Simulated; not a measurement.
# Sr4Pd4Al2, revPBE: a self-consistent calculation at fixed positions

Program: an electronic-structure code (development build), plane waves with its own PAW datasets. The cell is strained, with displaced atoms. It was generated, and needn't be a real material.

## Input

Lengths are in Å, energies in eV and positions fractional. Keys for the starting density, mixing and convergence are left out.

```yaml
crystal:
  lattice:
    - [-5.271793, 0.006375, 3.212837]
    - [5.121641, -0.059578, 2.954095]
    - [-0.124416, 8.054774, 3.01488]
  atoms:
    - { symbol: Sr, position: [0.282166, 0.617591, 0.105682] }
    - { symbol: Sr, position: [0.757005, 0.404797, 0.902756] }
    - { symbol: Sr, position: [0.40086, 0.56372, 0.59367] }
    - { symbol: Sr, position: [0.1499, 0.007018, 0.396304] }
    - { symbol: Pd, position: [0.751418, 0.069447, 0.245782] }
    - { symbol: Pd, position: [0.322494, 0.996218, 0.758333] }
    - { symbol: Pd, position: [0.83458, 0.015834, 0.74175] }
    - { symbol: Pd, position: [0.761065, 0.587702, 0.243236] }
    - { symbol: Al, position: [0.990972, 0.997168, 0.003641] }
    - { symbol: Al, position: [0.726713, 0.241363, 0.494368] }
kpoints:
  mp_grid: { grid: [4, 4, 3], shift: [0.5, 0.0, 0.0] }
magnetization:
  spin_polarized: false
scf:
  occupations: { method: fermi_dirac, width: 0.0512 }
  lower_state_search: "off"
hamiltonian:
  pseudopotentials: { kind: paw }
  xc: revpbe
basis:
  ecutwfc: 420
```

## Result

- Free energy: -43195.2766 eV per cell, -4319.5277 eV per atom (its zero depends on the PAW datasets)
- Energy extrapolated to zero smearing: -43195.2515 eV per cell
- Valence electrons: 118
- k-points at the start of the run: 24
- Spin: not polarised

Electrons near each atom are the smooth valence density's integral over a sphere (radii in Å: Sr 1.40, Pd 1.40, Al 1.40). The spheres may overlap, only waves up to 11 Å⁻¹ are summed, and the values aren't ionic charges.

| Atom | Electrons |
|---|---|
| Sr 1 | 8.04 |
| Sr 2 | 8.05 |
| Sr 3 | 8.04 |
| Sr 4 | 8.04 |
| Pd 5 | 17.32 |
| Pd 6 | 17.23 |
| Pd 7 | 17.23 |
| Pd 8 | 17.30 |
| Al 9 | 2.14 |
| Al 10 | 2.08 |

Long-wave Fourier components of the smooth valence density, as its integral over the cell times exp(-iG·r), in electrons:

| h k l | d, Å | Re | Im |
|---|---|---|---|
| 0 0 1 | 8.080 | 1.00 | -0.95 |
| 1 -1 0 | 5.192 | 0.33 | 1.55 |
| 1 0 0 | 5.149 | 1.01 | 22.3 |
| 1 0 1 | 5.123 | 23.7 | 1.54 |
| 0 1 0 | 4.970 | 22.6 | 1.96 |
| 0 1 1 | 4.909 | -1.57 | 21.9 |
| 1 -1 1 | 4.394 | -9.40 | -3.93 |
| 1 -1 -1 | 4.342 | -9.97 | 0.24 |
| 0 0 2 | 4.040 | -46.0 | -1.85 |
| 1 0 -1 | 3.836 | -18.9 | 9.74 |
| 1 0 2 | 3.803 | -7.60 | -20.0 |
| 0 1 -1 | 3.777 | -11.9 | -19.7 |
| 0 1 2 | 3.697 | -20.3 | 9.68 |
| 1 -1 2 | 3.209 | 17.7 | -1.51 |

This state isn't known to be the ground state.
